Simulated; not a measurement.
# Ag2Bi2Eu2, PBE: a self-consistent calculation at fixed positions

Program: an electronic-structure code (development build), plane waves with its own PAW datasets. The cell is a known structure type with other elements put in, at an estimated volume. It was generated, and needn't be a real material.

## Input

Lengths are in Å, energies in eV and positions fractional. Keys for the starting density, mixing and convergence are left out.

```yaml
crystal:
  lattice:
    - [2.33582805, 4.04576996, 0.0]
    - [-2.33582805, 4.04576996, 0.0]
    - [0.0, 0.0, 8.56417024]
  atoms:
    - { symbol: Ag, position: [0.3333, 0.3334, 0.75] }
    - { symbol: Ag, position: [0.6666, 0.6667, 0.25] }
    - { symbol: Bi, position: [0.3333, 0.3334, 0.25] }
    - { symbol: Bi, position: [0.6666, 0.6667, 0.75] }
    - { symbol: Eu, position: [0.0, 0.0, 0.0] }
    - { symbol: Eu, position: [0.0, 0.0, 0.5] }
kpoints:
  mp_grid: { grid: [5, 5, 2], shift: [0.0, 0.0, 0.0] }
magnetization:
  spin_polarized: true
scf:
  occupations: { method: gaussian, width: 0.1187 }
hamiltonian:
  pseudopotentials: { kind: paw }
  xc: pbe
basis:
  ecutwfc: 420
```

## Result

- Free energy: -57510.2427 eV per cell, -9585.0404 eV per atom (its zero depends on the PAW datasets)
- Energy extrapolated to zero smearing: -57510.2356 eV per cell
- Valence electrons: 102
- k-points at the start of the run: 18
- Spin: collinear
- Total spin moment of the cell: about 14.1 μB

Electrons near each atom are the smooth valence density's integral over a sphere (radii in Å: Ag 1.40, Bi 1.40, Eu 1.40). The spheres may overlap, only waves up to 11 Å⁻¹ are summed, and the values aren't ionic charges. The spin moments are the program's own, from other spheres that don't overlap.

| Atom | Electrons | Spin moment, μB |
|---|---|---|
| Ag 1 | 18.22 | 0.00 |
| Ag 2 | 18.22 | 0.00 |
| Bi 3 | 13.08 | -0.03 |
| Bi 4 | 13.08 | -0.03 |
| Eu 5 | 14.78 | 6.87 |
| Eu 6 | 14.78 | 6.87 |

Long-wave Fourier components of the smooth valence density, as its integral over the cell times exp(-iG·r), in electrons:

| h k l | d, Å | Re | Im |
|---|---|---|---|
| 0 0 2 | 4.282 | -27.2 | 0.00 |
| 0 1 0 | 4.046 | -1.30 | 0.01 |
| 1 0 0 | 4.046 | -1.30 | -0.01 |
| 1 1 0 | 4.046 | -1.29 | 0.00 |
| 0 1 1 | 3.658 | 8.14 | 0.00 |
| 0 1 -1 | 3.658 | -8.14 | 0.00 |
| 1 0 1 | 3.658 | 8.14 | 0.00 |
| 1 0 -1 | 3.658 | -8.14 | 0.00 |
| 1 1 1 | 3.658 | -8.14 | 0.00 |
| 1 1 -1 | 3.658 | 8.14 | 0.00 |
| 0 1 2 | 2.941 | 39.3 | -0.01 |
| 0 1 -2 | 2.941 | 39.3 | -0.01 |
| 1 0 2 | 2.941 | 39.3 | 0.01 |
| 1 0 -2 | 2.941 | 39.3 | 0.01 |

This state isn't known to be the ground state.
